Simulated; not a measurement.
# Hg4Pb2Zn10, r2SCAN: a self-consistent calculation at fixed positions

Program: an electronic-structure code (development build), plane waves with its own PAW datasets. The cell is a known structure type with other elements put in, then strained and with its atoms displaced. It was generated, and needn't be a real material.

## Input

Lengths are in Å, energies in eV and positions fractional. Keys for the starting density, mixing and convergence are left out.

```yaml
crystal:
  lattice:
    - [4.413314, 0.032886, -0.042669]
    - [2.145367, -8.050279, -0.027195]
    - [0.087251, -0.00643, -9.14191]
  atoms:
    - { symbol: Hg, position: [0.808866, 0.418149, 0.751345] }
    - { symbol: Hg, position: [0.224407, 0.572321, 0.224265] }
    - { symbol: Hg, position: [0.977355, 0.984126, 0.998145] }
    - { symbol: Hg, position: [0.998403, 0.014526, 0.492482] }
    - { symbol: Pb, position: [0.48763, 0.129389, 0.745207] }
    - { symbol: Pb, position: [0.548291, 0.879049, 0.229567] }
    - { symbol: Zn, position: [0.176481, 0.60048, 0.880836] }
    - { symbol: Zn, position: [0.825856, 0.365472, 0.382313] }
    - { symbol: Zn, position: [0.802641, 0.362155, 0.103647] }
    - { symbol: Zn, position: [0.130029, 0.653863, 0.629872] }
    - { symbol: Zn, position: [0.327589, 0.351363, 0.995644] }
    - { symbol: Zn, position: [0.667568, 0.676816, 0.491056] }
    - { symbol: Zn, position: [0.626563, 0.680754, 0.015061] }
    - { symbol: Zn, position: [0.403734, 0.292824, 0.499849] }
    - { symbol: Zn, position: [0.598487, 0.810077, 0.764482] }
    - { symbol: Zn, position: [0.411942, 0.217547, 0.249639] }
kpoints:
  mp_grid: { grid: [4, 3, 2], shift: [0.5, 0.0, 0.5] }
magnetization:
  spin_polarized: false
scf:
  occupations: { method: fermi_dirac }
  lower_state_search: "off"
hamiltonian:
  pseudopotentials: { kind: paw }
  xc: r2scan
basis:
  ecutwfc: 500
```

## Result

- Free energy: -112405.5054 eV per cell, -7025.3441 eV per atom (its zero depends on the PAW datasets)
- Energy extrapolated to zero smearing: -112405.4203 eV per cell
- Valence electrons: 228
- k-points at the start of the run: 12
- Spin: not polarised

Electrons near each atom are the smooth valence density's integral over a sphere (radii in Å: Hg 1.40, Pb 1.40, Zn 1.40). The spheres may overlap, only waves up to 11 Å⁻¹ are summed, and the values aren't ionic charges.

| Atom | Electrons |
|---|---|
| Hg 1 | 18.60 |
| Hg 2 | 18.59 |
| Hg 3 | 18.55 |
| Hg 4 | 18.54 |
| Pb 5 | 12.11 |
| Pb 6 | 12.08 |
| Zn 7 | 11.47 |
| Zn 8 | 11.30 |
| Zn 9 | 11.36 |
| Zn 10 | 11.29 |
| Zn 11 | 11.50 |
| Zn 12 | 11.20 |
| Zn 13 | 11.39 |
| Zn 14 | 11.36 |
| Zn 15 | 11.26 |
| Zn 16 | 11.34 |

Long-wave Fourier components of the smooth valence density, as its integral over the cell times exp(-iG·r), in electrons:

| h k l | d, Å | Re | Im |
|---|---|---|---|
| 0 0 1 | 9.141 | 6.69 | -0.31 |
| 0 1 0 | 8.066 | -21.4 | -2.55 |
| 0 1 1 | 6.053 | -14.7 | 6.76 |
| 0 1 -1 | 6.043 | 0.29 | 6.26 |
| 0 0 2 | 4.570 | 4.26 | -4.28 |
| 1 0 0 | 4.272 | -2.27 | 7.63 |
| 1 1 0 | 4.240 | 1.95 | 8.56 |
| 0 2 0 | 4.033 | 4.62 | 4.08 |
| 0 1 2 | 3.979 | 23.9 | 1.56 |
| 0 1 -2 | 3.974 | 13.1 | -1.74 |
| 1 0 1 | 3.898 | -14.1 | 1.50 |
| 1 1 1 | 3.874 | 5.69 | 0.08 |
| 1 0 -1 | 3.844 | 10.0 | -10.5 |
| 1 1 -1 | 3.819 | -3.95 | 9.77 |

This state isn't known to be the ground state.
